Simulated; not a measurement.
# BaAlGeH, r2SCAN50: a self-consistent calculation at fixed positions

Program: an electronic-structure code (development build), plane waves with its own PAW datasets. The cell is strained, with displaced atoms. It was generated, and needn't be a real material.

## Input

Lengths are in Å, energies in eV and positions fractional. Keys for the starting density, mixing and convergence are left out.

```yaml
crystal:
  lattice:
    - [2.198861, 3.93455, -0.10066]
    - [-2.136731, 3.898679, -0.126753]
    - [0.031325, -0.157625, 5.19087]
  atoms:
    - { symbol: Ba, position: [0.029925, 0.993726, 0.015073] }
    - { symbol: Al, position: [0.666195, 0.649477, 0.545803] }
    - { symbol: Ge, position: [0.347956, 0.306837, 0.42604] }
    - { symbol: H, position: [0.652366, 0.668924, 0.879117] }
kpoints:
  mp_grid: { grid: [3, 3, 2], shift: [0, 0, 0] }
magnetization:
  spin_polarized: false
scf:
  occupations: { method: fermi_dirac }
hamiltonian:
  pseudopotentials: { kind: paw }
  xc: r2scan50
basis:
  ecutwfc: 500
```

## Result

The hybrid ran on the mesh above. Its free energy and density were then corrected to a 5×5×4 mesh, by adding the change that an r2SCAN run showed between the two meshes.

- Free energy: -10824.4191 eV per cell, -2706.1048 eV per atom (its zero depends on the PAW datasets)
- Valence electrons: 28
- k-points at the start of the run: 10
- Spin: not polarised

Electrons near each atom are the smooth valence density's integral over a sphere (radii in Å: Ba 1.40, Al 1.40, Ge 1.40, H 0.66). The spheres may overlap, only waves up to 11 Å⁻¹ are summed, and the values aren't ionic charges.

| Atom | Electrons |
|---|---|
| Ba 1 | 7.34 |
| Al 2 | 2.07 |
| Ge 3 | 13.00 |
| H 4 | 0.70 |

Long-wave Fourier components of the smooth valence density, as its integral over the cell times exp(-iG·r), in electrons:

| h k l | d, Å | Re | Im |
|---|---|---|---|
| 0 0 1 | 5.184 | -5.32 | -5.00 |
| 1 1 0 | 3.911 | -2.18 | 6.75 |
| 1 0 0 | 3.819 | -2.61 | -8.38 |
| 0 1 0 | 3.765 | -0.05 | -8.59 |
| 1 1 -1 | 3.215 | 4.47 | -9.92 |
| 0 1 -1 | 3.106 | 11.5 | 7.66 |
| 1 0 -1 | 3.101 | 12.9 | 4.73 |
| 1 0 1 | 3.049 | 4.14 | 8.37 |
| 1 1 1 | 3.036 | 12.5 | -5.88 |
| 0 1 1 | 2.990 | 1.71 | 9.21 |
| 0 0 2 | 2.592 | 7.81 | 7.18 |
| 2 1 0 | 2.251 | 10.0 | -0.56 |
| 1 1 -2 | 2.222 | 3.59 | 7.72 |
| 1 2 0 | 2.218 | 9.65 | 1.74 |

This state isn't known to be the ground state.
